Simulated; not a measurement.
# V2F4, LDA +U with spin-orbit coupling: a self-consistent calculation at fixed positions

Program: an electronic-structure code (development build), plane waves with its own PAW datasets. The cell is a known structure type with other elements put in, at an estimated volume. It was generated, and needn't be a real material.

## Input

Lengths are in Å, energies in eV and positions fractional. Keys for the starting density, mixing and convergence are left out.

```yaml
crystal:
  lattice:
    - [4.97028855, 0.0, 0.0]
    - [0.0, 4.97028855, 0.0]
    - [0.0, 0.0, 3.26722751]
  atoms:
    - { symbol: V, position: [0.0, 0.0, 0.0] }
    - { symbol: V, position: [0.5, 0.5, 0.5] }
    - { symbol: F, position: [0.304, 0.304, 0.0] }
    - { symbol: F, position: [0.696, 0.696, 0.0] }
    - { symbol: F, position: [0.804, 0.196, 0.5] }
    - { symbol: F, position: [0.196, 0.804, 0.5] }
kpoints:
  mp_grid: { grid: [4, 4, 6], shift: [0.5, 0.5, 0.5] }
magnetization:
  noncollinear: true
  spin_orbit: true
scf:
  occupations: { method: fermi_dirac }
hamiltonian:
  pseudopotentials: { kind: paw_fr }
  xc: lda
  hubbard:
    projectors: all-electron-ortho-atomic
    sites: [{ species: V, l: d, u: 5.47, j: 0.31 }]
basis:
  ecutwfc: 420
```

## Result

- Free energy: -8890.1249 eV per cell, -1481.6875 eV per atom (its zero depends on the PAW datasets)
- Energy extrapolated to zero smearing: -8890.0489 eV per cell
- Valence electrons: 54
- k-points at the start of the run: 48 (the crystal's symmetry wasn't imposed)
- Spin: spinor wavefunctions, with every site's spin moment under 0.01 μB

Electrons near each atom are the smooth valence density's integral over a sphere (radii in Å: V 1.40, F 0.96). The spheres may overlap, only waves up to 11 Å⁻¹ are summed, and the values aren't ionic charges.

| Atom | Electrons |
|---|---|
| V 1 | 11.97 |
| V 2 | 11.97 |
| F 3 | 6.71 |
| F 4 | 6.71 |
| F 5 | 6.71 |
| F 6 | 6.71 |

Eigenvalues of the Hubbard occupation matrices (spin and orbital together):

- V 1 3d: 0.03 0.03 0.09 0.09 0.09 0.09 0.51 0.51 1.00 1.00
- V 2 3d: 0.03 0.03 0.09 0.09 0.09 0.09 0.51 0.51 1.00 1.00

Long-wave Fourier components of the smooth valence density, as its integral over the cell times exp(-iG·r), in electrons:

| h k l | d, Å | Re | Im |
|---|---|---|---|
| 1 1 0 | 3.514 | 20.8 | 0.00 |
| 1 -1 0 | 3.514 | 20.8 | 0.00 |
| 0 1 1 | 2.730 | 8.65 | 0.00 |
| 0 1 -1 | 2.730 | 8.65 | 0.00 |
| 1 0 1 | 2.730 | 8.65 | 0.00 |
| 1 0 -1 | 2.730 | 8.65 | 0.00 |
| 0 2 0 | 2.485 | -0.63 | 0.00 |
| 2 0 0 | 2.485 | -0.63 | 0.00 |
| 1 1 1 | 2.393 | -16.7 | 0.00 |
| 1 1 -1 | 2.393 | -16.7 | 0.00 |
| 1 -1 1 | 2.393 | 16.7 | 0.00 |
| 1 -1 -1 | 2.393 | 16.7 | 0.00 |
| 1 2 0 | 2.223 | 10.4 | 0.00 |
| 1 -2 0 | 2.223 | -10.4 | 0.00 |

A later search on this cell and these settings reached a state 993 meV per atom lower, so the state above isn't the ground state.
